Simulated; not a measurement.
# TaSe2Pb, HSE06: a self-consistent calculation at fixed positions

Program: an electronic-structure code (development build), plane waves with its own PAW datasets. The cell is strained, with displaced atoms. It was generated, and needn't be a real material.

## Input

Lengths are in Å, energies in eV and positions fractional. Keys for the starting density, mixing and convergence are left out.

```yaml
crystal:
  lattice:
    - [3.455052, 0.092763, -0.053008]
    - [-1.64719, 2.875365, 0.071501]
    - [-0.144078, 0.141223, 9.389679]
  atoms:
    - { symbol: Ta, position: [0.332364, 0.677304, 0.50091] }
    - { symbol: Se, position: [0.009875, 0.012861, 0.308158] }
    - { symbol: Se, position: [0.00416, 0.025378, 0.690099] }
    - { symbol: Pb, position: [0.008996, 0.026185, 0.999433] }
kpoints:
  mp_grid: { grid: [4, 4, 1], shift: [0, 0, 0] }
magnetization:
  spin_polarized: false
scf:
  occupations: { method: fermi_dirac }
hamiltonian:
  pseudopotentials: { kind: paw }
  xc: hse06
basis:
  ecutwfc: 420
```

## Result

The hybrid ran on the mesh above. Its free energy and density were then corrected to a 6×6×2 mesh, by adding the change that a PBE run showed between the two meshes.

- Free energy: -32786.4343 eV per cell, -8196.6086 eV per atom (its zero depends on the PAW datasets)
- Valence electrons: 59
- k-points at the start of the run: 10
- Spin: not polarised

Electrons near each atom are the smooth valence density's integral over a sphere (radii in Å: Ta 1.40, Se 1.40, Pb 1.40). The spheres may overlap, only waves up to 11 Å⁻¹ are summed, and the values aren't ionic charges.

| Atom | Electrons |
|---|---|
| Ta 1 | 11.07 |
| Se 2 | 15.16 |
| Se 3 | 15.18 |
| Pb 4 | 11.94 |

Long-wave Fourier components of the smooth valence density, as the integral over the cell of the density times exp(-iG·r), in electrons:

| h k l | d, Å | Re | Im |
|---|---|---|---|
| 0 0 1 | 9.383 | -10.1 | 0.05 |
| 0 0 2 | 4.691 | 0.10 | -0.25 |
| 0 0 3 | 3.128 | 21.2 | 0.54 |
| 1 0 0 | 3.044 | 26.2 | -7.12 |
| 0 1 0 | 2.917 | 25.5 | 1.85 |
| 1 0 -1 | 2.905 | 2.88 | 5.34 |
| 1 -1 0 | 2.901 | 24.8 | 7.49 |
| 1 0 1 | 2.885 | 2.19 | 5.26 |
| 0 1 1 | 2.811 | 2.73 | -5.66 |
| 1 -1 -1 | 2.805 | 3.88 | -4.59 |
| 0 1 -1 | 2.761 | 1.18 | -5.27 |
| 1 -1 1 | 2.738 | 1.46 | -4.66 |
| 1 0 -2 | 2.567 | -10.9 | -4.17 |
| 1 0 2 | 2.540 | -10.4 | -4.27 |

This state isn't known to be the ground state.
